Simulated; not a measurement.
# Sb2Mg2Gd, PBE: a self-consistent calculation at fixed positions

Program: an electronic-structure code (development build), plane waves with its own PAW datasets. The cell is a known structure type with other elements put in, then strained and with its atoms displaced. It was generated, and needn't be a real material.

## Input

Lengths are in Å, energies in eV and positions fractional. Keys for the starting density, mixing and convergence are left out.

```yaml
crystal:
  lattice:
    - [-0.130718, 4.326674, -0.234234]
    - [4.440243, -0.130718, -0.100271]
    - [2.284105, 2.400124, -5.746254]
  atoms:
    - { symbol: Sb, position: [0.314385, 0.386584, 0.276968] }
    - { symbol: Sb, position: [0.629383, 0.649274, 0.753642] }
    - { symbol: Mg, position: [0.720925, 0.28659, 0.513119] }
    - { symbol: Mg, position: [0.245932, 0.769528, 0.4919] }
    - { symbol: Gd, position: [0.040407, 0.025952, 0.00353] }
kpoints:
  mp_grid: { grid: [5, 5, 3], shift: [0.0, 0.0, 0.5] }
magnetization:
  spin_polarized: false
scf:
  occupations: { method: fermi_dirac }
  lower_state_search: "off"
hamiltonian:
  pseudopotentials: { kind: paw }
  xc: pbe
basis:
  ecutwfc: 420
```

## Result

- Free energy: -26141.5705 eV per cell, -5228.3141 eV per atom (its zero depends on the PAW datasets)
- Energy extrapolated to zero smearing: -26141.1440 eV per cell
- Valence electrons: 68
- k-points at the start of the run: 38
- Spin: not polarised

Electrons near each atom are the smooth valence density's integral over a sphere (radii in Å: Sb 1.40, Mg 1.40, Gd 1.40). The spheres may overlap, only waves up to 11 Å⁻¹ are summed, and the values aren't ionic charges.

| Atom | Electrons |
|---|---|
| Sb 1 | 13.54 |
| Sb 2 | 13.49 |
| Mg 3 | 9.54 |
| Mg 4 | 9.48 |
| Gd 5 | 15.89 |

Long-wave Fourier components of the smooth valence density, as its integral over the cell times exp(-iG·r), in electrons:

| h k l | d, Å | Re | Im |
|---|---|---|---|
| 0 0 1 | 5.549 | -4.46 | 0.13 |
| 0 1 1 | 4.188 | -0.01 | 0.36 |
| 1 0 1 | 4.168 | -4.78 | -5.06 |
| 0 1 0 | 4.044 | -2.85 | -0.29 |
| 1 0 0 | 3.870 | -0.53 | -5.41 |
| 1 -1 0 | 3.189 | 14.9 | 0.23 |
| 1 1 1 | 2.993 | 12.9 | -3.81 |
| 1 0 2 | 2.971 | 22.7 | -3.23 |
| 0 1 2 | 2.913 | 20.5 | -5.67 |
| 1 -1 1 | 2.820 | 24.7 | 2.75 |
| 0 0 2 | 2.775 | 7.16 | 2.32 |
| 0 1 -1 | 2.771 | 22.6 | -1.57 |
| 1 1 2 | 2.765 | 23.8 | -5.99 |
| 1 -1 -1 | 2.712 | 18.7 | 1.74 |

This state isn't known to be the ground state.
